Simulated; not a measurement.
# Rh3B2Er, r2SCAN +U: a self-consistent calculation at fixed positions

Program: an electronic-structure code (development build), plane waves with its own PAW datasets. The cell is strained, with displaced atoms. It was generated, and needn't be a real material.

## Input

Lengths are in Å, energies in eV and positions fractional. Keys for the starting density, mixing and convergence are left out.

```yaml
crystal:
  lattice:
    - [5.266055, -0.069327, -0.056415]
    - [2.693098, -4.536979, -0.007643]
    - [0.080445, 0.013112, -2.984648]
  atoms:
    - { symbol: Rh, position: [0.497822, 0.501514, 0.512149] }
    - { symbol: Rh, position: [0.007103, 0.4999, 0.493035] }
    - { symbol: B, position: [0.341201, 0.328345, 0.999951] }
    - { symbol: B, position: [0.659677, 0.673824, 0.98905] }
    - { symbol: Er, position: [0.995965, 0.997306, 0.994699] }
    - { symbol: Rh, position: [0.504607, 0.996449, 0.495492] }
kpoints:
  mp_grid: { grid: [4, 4, 6], shift: [0.0, 0.0, 0.0] }
magnetization:
  spin_polarized: false
scf:
  occupations: { method: cold, width: 0.0331 }
hamiltonian:
  pseudopotentials: { kind: paw }
  xc: r2scan
  hubbard:
    projectors: all-electron-ortho-atomic
    sites:
      - { species: Er, l: f, u_eff: 7.4 }
      - { species: Rh, l: d, u_eff: 2.05 }
basis:
  ecutwfc: 500
```

## Result

- Free energy: -31653.3038 eV per cell, -5275.5506 eV per atom (its zero depends on the PAW datasets)
- Energy extrapolated to zero smearing: -31653.3041 eV per cell
- Valence electrons: 79
- k-points at the start of the run: 52
- Spin: not polarised

Electrons near each atom are the smooth valence density's integral over a sphere (radii in Å: Rh 1.40, B 1.15, Er 1.40). The spheres may overlap, only waves up to 11 Å⁻¹ are summed, and the values aren't ionic charges.

| Atom | Electrons |
|---|---|
| Rh 1 | 17.00 |
| Rh 2 | 17.01 |
| B 3 | 3.33 |
| B 4 | 3.29 |
| Er 5 | 20.31 |
| Rh 6 | 17.10 |

Eigenvalues of the Hubbard occupation matrices (for one spin):

- Rh 1 4d: 0.75 0.78 0.79 0.89 0.92
- Rh 2 4d: 0.74 0.78 0.79 0.90 0.92
- Er 5 4f: 0.00 0.98 0.98 0.99 0.99 0.99 1.00
- Rh 6 4d: 0.76 0.77 0.79 0.90 0.92

Long-wave Fourier components of the smooth valence density, as its integral over the cell times exp(-iG·r), in electrons:

| h k l | d, Å | Re | Im |
|---|---|---|---|
| 1 1 0 | 4.596 | 2.11 | 1.55 |
| 0 1 0 | 4.501 | 2.25 | 0.75 |
| 1 0 0 | 4.490 | 1.91 | 0.06 |
| 0 0 1 | 2.983 | -14.7 | 0.64 |
| 1 2 0 | 2.637 | 5.81 | 0.24 |
| 2 1 0 | 2.631 | 5.82 | 1.22 |
| 1 -1 0 | 2.577 | 5.73 | 1.25 |
| 1 1 1 | 2.535 | 21.3 | 1.83 |
| 1 0 1 | 2.529 | 20.9 | 0.14 |
| 0 1 -1 | 2.498 | 21.0 | 0.10 |
| 0 1 1 | 2.476 | 20.7 | -0.22 |
| 1 1 -1 | 2.471 | 20.6 | -1.66 |
| 1 0 -1 | 2.444 | 20.4 | 1.01 |
| 2 2 0 | 2.298 | 35.4 | 0.27 |

This state isn't known to be the ground state.
